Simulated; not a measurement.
# EuNbO3, LDA +U: a self-consistent calculation at fixed positions

Program: an electronic-structure code (development build), plane waves with its own PAW datasets. The cell is strained, with displaced atoms. It was generated, and needn't be a real material.

## Input

Lengths are in Å, energies in eV and positions fractional. Keys for the starting density, mixing and convergence are left out.

```yaml
crystal:
  lattice:
    - [4.151659, -0.060758, 0.059414]
    - [-0.060758, 4.044843, 0.071759]
    - [0.059414, 0.071759, 4.13119]
  atoms:
    - { symbol: Eu, position: [0.505503, 0.51431, 0.539028], spin: 7.0 }
    - { symbol: Nb, position: [0.064361, 0.051982, 0.937682], spin: 1.0 }
    - { symbol: O, position: [0.538869, 0.083009, 0.956792], spin: 0.0 }
    - { symbol: O, position: [0.074908, 0.601754, 0.002427], spin: 0.0 }
    - { symbol: O, position: [0.062784, 0.987634, 0.478262], spin: 0.0 }
kpoints:
  mp_grid: { grid: [4, 5, 4], shift: [0.0, 0.0, 0.5] }
magnetization:
  spin_polarized: true
scf:
  occupations: { method: fermi_dirac }
hamiltonian:
  pseudopotentials: { kind: paw }
  xc: lda
  hubbard:
    projectors: all-electron-ortho-atomic
    sites:
      - { species: Eu, l: f, u_eff: 4.34 }
      - { species: Nb, l: d, u_eff: 2.64 }
      - { species: O, l: p, u_eff: 0.0 }
    v: [{ species: [Eu, O], l: [f, p], v: 0.99, r_cut: 2.905 }]
basis:
  ecutwfc: 420
```

## Result

- Free energy: -14676.3881 eV per cell, -2935.2776 eV per atom (its zero depends on the PAW datasets)
- Energy extrapolated to zero smearing: -14676.3588 eV per cell
- Valence electrons: 48
- k-points at the start of the run: 40
- Spin: collinear
- Total spin moment of the cell: about 7.6 μB

Electrons near each atom are the smooth valence density's integral over a sphere (radii in Å: Eu 1.40, Nb 1.40, O 0.95). The spheres may overlap, only waves up to 11 Å⁻¹ are summed, and the values aren't ionic charges. The spin moments are the program's own, from other spheres that don't overlap.

| Atom | Electrons | Spin moment, μB |
|---|---|---|
| Eu 1 | 14.88 | 6.71 |
| Nb 2 | 12.09 | 0.22 |
| O 3 | 5.71 | -0.01 |
| O 4 | 5.76 | -0.02 |
| O 5 | 5.70 | -0.01 |

Long-wave Fourier components of the smooth valence density, as its integral over the cell times exp(-iG·r), in electrons:

| h k l | d, Å | Re | Im |
|---|---|---|---|
| 1 0 0 | 4.149 | 0.23 | -6.20 |
| 0 0 1 | 4.128 | 1.31 | 6.98 |
| 0 1 0 | 4.042 | 1.67 | -0.78 |
| 1 0 1 | 2.970 | 11.2 | -3.84 |
| 0 1 1 | 2.941 | 12.1 | -2.07 |
| 1 -1 0 | 2.940 | 11.5 | -4.00 |
| 1 0 -1 | 2.884 | 10.0 | -0.13 |
| 1 1 0 | 2.852 | 13.1 | 0.20 |
| 0 1 -1 | 2.838 | 9.10 | -2.98 |
| 1 -1 -1 | 2.401 | -13.5 | -3.24 |
| 1 1 1 | 2.398 | -11.1 | 7.00 |
| 1 -1 1 | 2.389 | -13.3 | 1.73 |
| 1 1 -1 | 2.298 | -12.0 | 2.70 |
| 2 0 0 | 2.075 | 16.0 | -9.63 |

This state isn't known to be the ground state.
